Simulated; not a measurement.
# Cl6Sc2, PBE: a self-consistent calculation at fixed positions

Program: an electronic-structure code (development build), plane waves with its own PAW datasets. The cell is a crystal's, with a point defect. It was generated, and needn't be a real material.

## Input

Lengths are in Å, energies in eV and positions fractional. Keys for the starting density, mixing and convergence are left out.

```yaml
crystal:
  lattice:
    - [3.043717, 5.394166, 0.020171]
    - [-3.272476, 5.52624, -0.08891]
    - [0.17752, -3.676979, 5.69635]
  atoms:
    - { symbol: Cl, position: [0.03775, 0.41569, 0.239365] }
    - { symbol: Cl, position: [0.772038, 0.102057, 0.267396] }
    - { symbol: Cl, position: [0.382503, 0.810337, 0.248806] }
    - { symbol: Cl, position: [0.884646, 0.595056, 0.734822] }
    - { symbol: Sc, position: [0.18414, 0.941571, 0.740271] }
    - { symbol: Cl, position: [0.550553, 0.245416, 0.754082] }
    - { symbol: Cl, position: [0.360139, 0.313493, 0.987961] }
    - { symbol: Sc, position: [0.634062, 0.708149, 0.043542] }
kpoints:
  mp_grid: { grid: [4, 4, 3], shift: [0.0, 0.0, 0.5] }
magnetization:
  spin_polarized: false
scf:
  occupations: { method: fermi_dirac }
  lower_state_search: "off"
hamiltonian:
  pseudopotentials: { kind: paw }
  xc: pbe
basis:
  ecutwfc: 420
```

## Result

- Free energy: -10754.5082 eV per cell, -1344.3135 eV per atom (its zero depends on the PAW datasets)
- Energy extrapolated to zero smearing: -10754.3928 eV per cell
- Valence electrons: 64
- k-points at the start of the run: 26
- Spin: not polarised

Electrons near each atom are the smooth valence density's integral over a sphere (radii in Å: Cl 1.28, Sc 1.40). The spheres may overlap, only waves up to 11 Å⁻¹ are summed, and the values aren't ionic charges.

| Atom | Electrons |
|---|---|
| Cl 1 | 6.17 |
| Cl 2 | 6.20 |
| Cl 3 | 6.28 |
| Cl 4 | 6.15 |
| Sc 5 | 9.21 |
| Cl 6 | 6.21 |
| Cl 7 | 6.26 |
| Sc 8 | 9.69 |

Long-wave Fourier components of the smooth valence density, as the integral over the cell of the density times exp(-iG·r), in electrons:

| h k l | d, Å | Re | Im |
|---|---|---|---|
| 0 0 1 | 5.670 | 13.2 | 0.90 |
| 0 1 0 | 5.231 | 0.82 | 2.98 |
| 1 1 -1 | 5.213 | -3.99 | -4.65 |
| 1 0 0 | 5.153 | -4.78 | 0.52 |
| 0 1 -1 | 4.736 | -5.78 | 0.60 |
| 1 1 0 | 4.568 | -4.57 | -6.48 |
| 1 0 -1 | 4.491 | -13.5 | -0.21 |
| 1 1 -2 | 3.373 | -2.06 | -0.74 |
| 1 0 1 | 3.372 | -3.07 | 2.79 |
| 0 1 1 | 3.321 | -3.07 | 4.80 |
| 1 2 -1 | 3.209 | 0.75 | -2.56 |
| 1 -1 0 | 3.155 | -0.40 | -4.05 |
| 2 1 -1 | 3.096 | -6.56 | -0.19 |
| 0 1 -2 | 2.951 | -11.3 | 0.22 |

This state isn't known to be the ground state.
